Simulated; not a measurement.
# Cs4Si2P4, a composed functional: a self-consistent calculation at fixed positions

Program: an electronic-structure code (development build), plane waves with its own PAW datasets. The cell is disordered. It was generated, and needn't be a real material.

## Input

Lengths are in Å, energies in eV and positions fractional. Keys for the starting density, mixing and convergence are left out.

```yaml
crystal:
  lattice:
    - [7.505926, 0.665051, -0.77084]
    - [-0.847274, 5.949751, 0.850394]
    - [0.276072, 0.394281, 7.758901]
  atoms:
    - { symbol: Cs, position: [0.643564, 0.974448, 0.007841] }
    - { symbol: Cs, position: [0.458876, 0.40215, 0.284816] }
    - { symbol: Cs, position: [0.226432, 0.964126, 0.653024] }
    - { symbol: Cs, position: [0.991328, 0.497856, 3.8e-05] }
    - { symbol: Si, position: [0.355417, 0.41041, 0.825064] }
    - { symbol: Si, position: [0.678407, 0.009787, 0.590697] }
    - { symbol: P, position: [0.233317, 0.849504, 0.258774] }
    - { symbol: P, position: [0.650198, 0.430578, 0.709533] }
    - { symbol: P, position: [0.934916, 0.415266, 0.584843] }
    - { symbol: P, position: [0.852734, 0.199142, 0.353016] }
kpoints:
  mp_grid: { grid: [3, 3, 3], shift: [0.5, 0.5, 0.0] }
magnetization:
  spin_polarized: false
scf:
  occupations: { method: gaussian, width: 0.0547 }
  lower_state_search: "off"
hamiltonian:
  pseudopotentials: { kind: paw }
  xc: { exchange: pbe, correlation: none }
basis:
  ecutwfc: 420
```

## Result

- Free energy: -26556.2910 eV per cell, -2655.6291 eV per atom (its zero depends on the PAW datasets)
- Energy extrapolated to zero smearing: -26556.2860 eV per cell
- Valence electrons: 64
- k-points at the start of the run: 14
- Spin: not polarised

Electrons near each atom are the smooth valence density's integral over a sphere (radii in Å: Cs 1.40, Si 1.40, P 1.39). The spheres may overlap, only waves up to 11 Å⁻¹ are summed, and the values aren't ionic charges.

| Atom | Electrons |
|---|---|
| Cs 1 | 6.70 |
| Cs 2 | 6.71 |
| Cs 3 | 6.70 |
| Cs 4 | 6.71 |
| Si 5 | 2.93 |
| Si 6 | 2.92 |
| P 7 | 4.06 |
| P 8 | 4.33 |
| P 9 | 4.17 |
| P 10 | 4.34 |

Long-wave Fourier components of the smooth valence density, as its integral over the cell times exp(-iG·r), in electrons:

| h k l | d, Å | Re | Im |
|---|---|---|---|
| 0 0 1 | 7.630 | -0.08 | 1.65 |
| 1 0 0 | 7.548 | -2.24 | 1.47 |
| 0 1 0 | 5.956 | -1.89 | -7.12 |
| 1 0 -1 | 5.507 | 0.41 | 0.36 |
| 1 0 1 | 5.235 | -1.24 | 4.14 |
| 0 1 1 | 5.171 | -3.26 | 4.87 |
| 1 -1 0 | 4.809 | -9.67 | -2.50 |
| 1 1 0 | 4.553 | 2.55 | -0.18 |
| 1 -1 -1 | 4.442 | -6.64 | 6.09 |
| 0 1 -1 | 4.330 | -2.02 | 2.84 |
| 1 1 1 | 4.110 | -5.26 | 2.08 |
| 0 0 2 | 3.815 | -1.71 | -3.43 |
| 1 -1 1 | 3.776 | 0.45 | 3.94 |
| 2 0 0 | 3.774 | -0.95 | -1.15 |

This state isn't known to be the ground state.
